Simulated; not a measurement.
# Cl2Ba2H2, r2SCAN: a self-consistent calculation at fixed positions

Program: an electronic-structure code (development build), plane waves with its own PAW datasets. The cell matches entry 1534955 of the Crystallography Open Database, at 0.991 times its volume per atom.

## Input

Lengths are in Å, energies in eV and positions fractional. Keys for the starting density, mixing and convergence are left out.

```yaml
crystal:
  lattice:
    - [4.380557, 0.0, 0.0]
    - [0.0, 4.380557, 0.0]
    - [0.0, 0.0, 7.215856]
  atoms:
    - { symbol: Cl, position: [0.25, 0.25, 0.6526] }
    - { symbol: Cl, position: [0.75, 0.75, 0.3474] }
    - { symbol: Ba, position: [0.25, 0.25, 0.2091] }
    - { symbol: Ba, position: [0.75, 0.75, 0.7909] }
    - { symbol: H, position: [0.75, 0.25, 0.0] }
    - { symbol: H, position: [0.25, 0.75, 0.0] }
kpoints:
  mp_grid: { grid: [4, 4, 3], shift: [0.5, 0.5, 0.0] }
magnetization:
  spin_polarized: false
scf:
  occupations: { method: fermi_dirac }
  lower_state_search: "off"
hamiltonian:
  pseudopotentials: { kind: paw }
  xc: r2scan
basis:
  ecutwfc: 500
```

## Result

- Free energy: -14138.9963 eV per cell, -2356.4994 eV per atom (its zero depends on the PAW datasets)
- Energy extrapolated to zero smearing: -14138.9963 eV per cell
- Valence electrons: 36
- k-points at the start of the run: 6
- Spin: not polarised

Electrons near each atom are the smooth valence density's integral over a sphere (radii in Å: Cl 1.28, Ba 1.40, H 0.66). The spheres may overlap, only waves up to 11 Å⁻¹ are summed, and the values aren't ionic charges.

| Atom | Electrons |
|---|---|
| Cl 1 | 6.25 |
| Cl 2 | 6.25 |
| Ba 3 | 7.33 |
| Ba 4 | 7.33 |
| H 5 | 0.66 |
| H 6 | 0.66 |

Long-wave Fourier components of the smooth valence density, as its integral over the cell times exp(-iG·r), in electrons:

| h k l | d, Å | Re | Im |
|---|---|---|---|
| 0 0 1 | 7.216 | -1.07 | 0.00 |
| 0 1 1 | 3.745 | -1.76 | 0.00 |
| 0 1 -1 | 3.745 | 1.76 | 0.00 |
| 1 0 1 | 3.745 | -1.76 | 0.00 |
| 1 0 -1 | 3.745 | 1.76 | 0.00 |
| 0 0 2 | 3.608 | -9.03 | 0.00 |
| 1 1 0 | 3.098 | -13.0 | 0.00 |
| 1 -1 0 | 3.098 | 13.0 | 0.00 |
| 1 1 1 | 2.846 | 3.85 | 0.00 |
| 1 1 -1 | 2.846 | 3.85 | 0.00 |
| 1 -1 1 | 2.846 | -3.85 | 0.00 |
| 1 -1 -1 | 2.846 | -3.85 | 0.00 |
| 0 1 2 | 2.785 | -8.83 | 0.00 |
| 0 1 -2 | 2.785 | 8.83 | 0.00 |

This state isn't known to be the ground state.
